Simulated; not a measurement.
# Ni2Pt4, r2SCAN0: a self-consistent calculation at fixed positions

Program: an electronic-structure code (development build), plane waves with its own PAW datasets. The cell is a known structure type with other elements put in, at an estimated volume. It was generated, and needn't be a real material.

## Input

Lengths are in Å, energies in eV and positions fractional. Keys for the starting density, mixing and convergence are left out.

```yaml
crystal:
  lattice:
    - [0.0, 3.351018, 3.351018]
    - [3.351018, 0.0, 3.351018]
    - [3.351018, 3.351018, 0.0]
  atoms:
    - { symbol: Ni, position: [0.0, 0.0, 0.0] }
    - { symbol: Ni, position: [0.25, 0.25, 0.25] }
    - { symbol: Pt, position: [0.625, 0.625, 0.625] }
    - { symbol: Pt, position: [0.125, 0.625, 0.625] }
    - { symbol: Pt, position: [0.625, 0.625, 0.125] }
    - { symbol: Pt, position: [0.625, 0.125, 0.625] }
kpoints:
  mp_grid: { grid: [3, 3, 3], shift: [0, 0, 0] }
magnetization:
  spin_polarized: false
scf:
  occupations: { method: fermi_dirac, width: 0.0213 }
hamiltonian:
  pseudopotentials: { kind: paw }
  xc: r2scan0
basis:
  ecutwfc: 500
```

## Result

The hybrid ran on the mesh above. Its free energy and density were then corrected to a 5×5×5 mesh, by adding the change that an r2SCAN run showed between the two meshes.

- Free energy: -61810.3969 eV per cell, -10301.7328 eV per atom (its zero depends on the PAW datasets)
- Valence electrons: 108
- k-points at the start of the run: 4
- Spin: not polarised

Electrons near each atom are the smooth valence density's integral over a sphere (radii in Å: Ni 1.38, Pt 1.40). The spheres may overlap, only waves up to 11 Å⁻¹ are summed, and the values aren't ionic charges.

| Atom | Electrons |
|---|---|
| Ni 1 | 17.61 |
| Ni 2 | 17.61 |
| Pt 3 | 18.14 |
| Pt 4 | 18.14 |
| Pt 5 | 18.14 |
| Pt 6 | 18.14 |

Long-wave Fourier components of the smooth valence density, as its integral over the cell times exp(-iG·r), in electrons:

| h k l | d, Å | Re | Im |
|---|---|---|---|
| 0 1 0 | 3.869 | -3.43 | 3.43 |
| 1 0 0 | 3.869 | -3.43 | 3.43 |
| 0 0 1 | 3.869 | -3.43 | 3.43 |
| 1 1 1 | 3.869 | -3.43 | -3.43 |
| 1 -1 0 | 2.369 | 23.9 | 0.00 |
| 0 1 -1 | 2.369 | 23.9 | 0.00 |
| 1 0 -1 | 2.369 | 23.9 | 0.00 |
| 1 2 1 | 2.369 | 23.9 | 0.00 |
| 2 1 1 | 2.369 | 23.9 | 0.00 |
| 1 1 2 | 2.369 | 23.9 | 0.00 |
| 1 2 0 | 2.021 | 19.9 | 19.9 |
| 1 -1 1 | 2.021 | 19.9 | -19.9 |
| 1 -1 -1 | 2.021 | 19.9 | 19.9 |
| 2 1 0 | 2.021 | 19.9 | 19.9 |

This state isn't known to be the ground state.
